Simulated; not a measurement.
# Y2K2S4, r2SCAN: a self-consistent calculation at fixed positions

Program: an electronic-structure code (development build), plane waves with its own PAW datasets. The cell is a slab in vacuum. It was generated, and needn't be a real material.

## Input

Lengths are in Å, energies in eV and positions fractional. Keys for the starting density, mixing and convergence are left out.

```yaml
crystal:
  lattice:
    - [4.023386, 0.0, 0.0]
    - [-1.924422, 3.641087, 0.0]
    - [0.0, 0.0, 22.399605]
  atoms:
    - { symbol: "Y", position: [0.404307, 0.526218, 0.108452] }
    - { symbol: "Y", position: [0.076085, 0.927734, 0.458274] }
    - { symbol: K, position: [0.695273, 0.209737, 0.280267] }
    - { symbol: K, position: [0.400947, 0.515455, 0.612011] }
    - { symbol: S, position: [0.003588, 0.890815, 0.178773] }
    - { symbol: S, position: [0.835674, 0.292873, 0.532832] }
    - { symbol: S, position: [0.680524, 0.225425, 0.051655] }
    - { symbol: S, position: [0.453162, 0.610749, 0.391311] }
kpoints:
  mp_grid: { grid: [5, 5, 1], shift: [0.5, 0.0, 0.0] }
magnetization:
  spin_polarized: false
scf:
  occupations: { method: fermi_dirac, width: 0.0241 }
  lower_state_search: "off"
hamiltonian:
  pseudopotentials: { kind: paw }
  xc: r2scan
basis:
  ecutwfc: 500
```

## Result

- Free energy: -14442.0077 eV per cell, -1805.2510 eV per atom (its zero depends on the PAW datasets)
- Energy extrapolated to zero smearing: -14442.0017 eV per cell
- Valence electrons: 64
- k-points at the start of the run: 13
- Spin: not polarised

Electrons near each atom are the smooth valence density's integral over a sphere (radii in Å: Y 1.40, K 1.40, S 1.32). The spheres may overlap, only waves up to 11 Å⁻¹ are summed, and the values aren't ionic charges.

| Atom | Electrons |
|---|---|
| Y 1 | 8.88 |
| Y 2 | 8.71 |
| K 3 | 7.82 |
| K 4 | 7.90 |
| S 5 | 5.34 |
| S 6 | 5.42 |
| S 7 | 5.41 |
| S 8 | 5.35 |

Long-wave Fourier components of the smooth valence density, as its integral over the cell times exp(-iG·r), in electrons:

| h k l | d, Å | Re | Im |
|---|---|---|---|
| 0 0 1 | 22.400 | -12.5 | -22.4 |
| 0 0 2 | 11.200 | 12.0 | -14.7 |
| 0 0 3 | 7.466 | -6.81 | -6.28 |
| 0 0 4 | 5.600 | -5.97 | -5.00 |
| 0 0 5 | 4.480 | -2.98 | -8.07 |
| 0 0 6 | 3.733 | -8.23 | 10.9 |
| 0 1 0 | 3.641 | -5.35 | -3.78 |
| 0 1 1 | 3.594 | -2.81 | -5.81 |
| 0 1 -1 | 3.594 | 0.23 | 1.95 |
| 1 0 0 | 3.557 | -5.81 | 0.90 |
| 1 0 1 | 3.513 | 0.01 | 2.76 |
| 1 0 -1 | 3.513 | -8.58 | 1.81 |
| 1 -1 0 | 3.486 | 4.48 | 3.15 |
| 0 1 2 | 3.463 | -2.98 | 11.3 |

This state isn't known to be the ground state.
